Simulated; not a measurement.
# Sb2W2, r2SCAN: a self-consistent calculation at fixed positions

Program: an electronic-structure code (development build), plane waves with its own PAW datasets. The cell is a known structure type with other elements put in, at an estimated volume. It was generated, and needn't be a real material.

## Input

Lengths are in Å, energies in eV and positions fractional. Keys for the starting density, mixing and convergence are left out.

```yaml
crystal:
  lattice:
    - [4.29914136, 0.0, 0.0]
    - [-2.14957068, 3.72316876, 0.0]
    - [0.0, 0.0, 5.96212446]
  atoms:
    - { symbol: Sb, position: [0.3333, 0.6667, 0.25] }
    - { symbol: Sb, position: [0.6666, 0.3333, 0.75] }
    - { symbol: W, position: [0.0, 0.0, 0.0] }
    - { symbol: W, position: [0.0, 0.0, 0.5] }
kpoints:
  mp_grid: { grid: [5, 5, 3], shift: [0.0, 0.0, 0.5] }
magnetization:
  spin_polarized: false
scf:
  occupations: { method: cold, width: 0.0187 }
  lower_state_search: "off"
hamiltonian:
  pseudopotentials: { kind: paw }
  xc: r2scan
basis:
  ecutwfc: 500
```

## Result

- Free energy: -33789.2030 eV per cell, -8447.3008 eV per atom (its zero depends on the PAW datasets)
- Energy extrapolated to zero smearing: -33789.2033 eV per cell
- Valence electrons: 58
- k-points at the start of the run: 18
- Spin: not polarised

Electrons near each atom are the smooth valence density's integral over a sphere (radii in Å: Sb 1.40, W 1.40). The spheres may overlap, only waves up to 11 Å⁻¹ are summed, and the values aren't ionic charges.

| Atom | Electrons |
|---|---|
| Sb 1 | 13.19 |
| Sb 2 | 13.19 |
| W 3 | 12.22 |
| W 4 | 12.22 |

Long-wave Fourier components of the smooth valence density, as its integral over the cell times exp(-iG·r), in electrons:

| h k l | d, Å | Re | Im |
|---|---|---|---|
| 0 1 0 | 3.723 | 7.66 | 0.00 |
| 1 0 0 | 3.723 | 7.66 | 0.00 |
| 1 -1 0 | 3.723 | 7.66 | 0.00 |
| 0 1 1 | 3.158 | 15.9 | 0.00 |
| 0 1 -1 | 3.158 | -15.9 | 0.00 |
| 1 0 1 | 3.158 | -15.9 | -0.01 |
| 1 0 -1 | 3.158 | 15.9 | 0.01 |
| 1 -1 1 | 3.158 | 15.9 | 0.01 |
| 1 -1 -1 | 3.158 | -15.9 | -0.01 |
| 0 0 2 | 2.981 | -3.26 | 0.00 |
| 0 1 2 | 2.327 | 17.1 | 0.00 |
| 0 1 -2 | 2.327 | 17.1 | 0.00 |
| 1 0 2 | 2.327 | 17.1 | 0.00 |
| 1 0 -2 | 2.327 | 17.1 | 0.00 |

This state isn't known to be the ground state.
